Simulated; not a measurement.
# Zn4Th, a composed functional: a self-consistent calculation at fixed positions

Program: an electronic-structure code (development build), plane waves with its own PAW datasets. The cell is strained, with displaced atoms. It was generated, and needn't be a real material.

## Input

Lengths are in Å, energies in eV and positions fractional. Keys for the starting density, mixing and convergence are left out.

```yaml
crystal:
  lattice:
    - [-0.005212, 4.286023, 0.001224]
    - [4.337904, -0.005212, 0.02086]
    - [2.141061, 2.138921, -5.239211]
  atoms:
    - { symbol: Zn, position: [0.755503, 0.241747, 0.49447] }
    - { symbol: Zn, position: [0.271488, 0.767647, 0.479902] }
    - { symbol: Zn, position: [0.368336, 0.361598, 0.254226] }
    - { symbol: Zn, position: [0.637099, 0.568081, 0.77567] }
    - { symbol: Th, position: [0.985266, 0.97682, 0.02163] }
kpoints:
  mp_grid: { grid: [3, 3, 2], shift: [0, 0, 0] }
magnetization:
  spin_polarized: false
scf:
  occupations: { method: cold, width: 0.214 }
hamiltonian:
  pseudopotentials: { kind: paw }
  xc:
    exchange: pbe
    correlation: pbe
    exx: { coeff: 0.417, omega: 0.129 }
basis:
  ecutwfc: 420
```

## Result

The hybrid ran on the mesh above. Its free energy and density were then corrected to a 5×5×4 mesh, by adding the change that a PBE run showed between the two meshes.

- Free energy: -26514.9820 eV per cell, -5302.9964 eV per atom (its zero depends on the PAW datasets)
- Valence electrons: 60
- k-points at the start of the run: 10
- Spin: not polarised

Electrons near each atom are the smooth valence density's integral over a sphere (radii in Å: Zn 1.40, Th 1.40). The spheres may overlap, only waves up to 11 Å⁻¹ are summed, and the values aren't ionic charges.

| Atom | Electrons |
|---|---|
| Zn 1 | 11.35 |
| Zn 2 | 11.38 |
| Zn 3 | 11.54 |
| Zn 4 | 11.38 |
| Th 5 | 8.34 |

Long-wave Fourier components of the smooth valence density, as the integral over the cell of the density times exp(-iG·r), in electrons:

| h k l | d, Å | Re | Im |
|---|---|---|---|
| 0 0 1 | 5.250 | -11.7 | -2.94 |
| 0 1 0 | 4.023 | -7.65 | -2.60 |
| 0 1 1 | 3.996 | -7.42 | -1.59 |
| 1 0 0 | 3.969 | -7.99 | 0.85 |
| 1 0 1 | 3.967 | -9.27 | 1.46 |
| 1 -1 0 | 3.053 | 2.90 | -3.21 |
| 1 1 1 | 3.045 | 3.58 | 2.84 |
| 0 1 -1 | 2.737 | 9.21 | 3.81 |
| 1 0 -1 | 2.712 | 15.5 | 1.26 |
| 0 1 2 | 2.711 | 14.0 | -0.01 |
| 1 0 2 | 2.710 | 12.2 | -2.31 |
| 1 -1 1 | 2.646 | 22.2 | -1.44 |
| 1 1 0 | 2.642 | 19.3 | -0.90 |
| 1 -1 -1 | 2.632 | 16.2 | -1.62 |

This state isn't known to be the ground state.
